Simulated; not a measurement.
# GdPPt, a composed functional: a self-consistent calculation at fixed positions

Program: an electronic-structure code (development build), plane waves with its own PAW datasets. The cell is a known structure type with other elements put in, at an estimated volume. It was generated, and needn't be a real material.

## Input

Lengths are in Å, energies in eV and positions fractional. Keys for the starting density, mixing and convergence are left out.

```yaml
crystal:
  lattice:
    - [0.0, 3.09907, 3.09907]
    - [3.09907, 0.0, 3.09907]
    - [3.09907, 3.09907, 0.0]
  atoms:
    - { symbol: Gd, position: [0.5, 0.5, 0.5] }
    - { symbol: P, position: [0.0, 0.0, 0.0] }
    - { symbol: Pt, position: [0.25, 0.25, 0.25] }
kpoints:
  mp_grid: { grid: [5, 5, 5], shift: [0.0, 0.0, 0.0] }
magnetization:
  spin_polarized: false
scf:
  occupations: { method: fermi_dirac }
  lower_state_search: "off"
hamiltonian:
  pseudopotentials: { kind: paw }
  xc: { exchange: rpw86, correlation: lda }
basis:
  ecutwfc: 420
```

## Result

- Free energy: -22941.8686 eV per cell, -7647.2895 eV per atom (its zero depends on the PAW datasets)
- Energy extrapolated to zero smearing: -22941.7423 eV per cell
- Valence electrons: 41
- k-points at the start of the run: 10
- Spin: not polarised

Electrons near each atom are the smooth valence density's integral over a sphere (radii in Å: Gd 1.40, P 1.39, Pt 1.40). The spheres may overlap, only waves up to 11 Å⁻¹ are summed, and the values aren't ionic charges.

| Atom | Electrons |
|---|---|
| Gd 1 | 16.15 |
| P 2 | 4.57 |
| Pt 3 | 17.28 |

Long-wave Fourier components of the smooth valence density, as the integral over the cell of the density times exp(-iG·r), in electrons:

| h k l | d, Å | Re | Im |
|---|---|---|---|
| 0 0 1 | 3.579 | -9.56 | -12.6 |
| 0 1 0 | 3.579 | -9.56 | -12.6 |
| 1 0 0 | 3.579 | -9.56 | -12.6 |
| 1 1 1 | 3.579 | -9.56 | 12.6 |
| 0 1 1 | 3.099 | 1.59 | 0.00 |
| 1 0 1 | 3.099 | 1.59 | 0.00 |
| 1 1 0 | 3.099 | 1.59 | 0.00 |
| 0 1 -1 | 2.191 | 15.6 | 0.00 |
| 1 0 -1 | 2.191 | 15.6 | 0.00 |
| 1 1 2 | 2.191 | 15.6 | 0.00 |
| 1 2 1 | 2.191 | 15.6 | 0.00 |
| 1 -1 0 | 2.191 | 15.6 | 0.00 |
| 2 1 1 | 2.191 | 15.6 | 0.00 |
| 0 1 2 | 1.869 | -5.72 | 5.57 |

A later search on this cell and these settings reached a state 36 meV per atom lower, so the state above isn't the ground state. Spin polarisation was switched off, and a magnetic state may lie much lower.
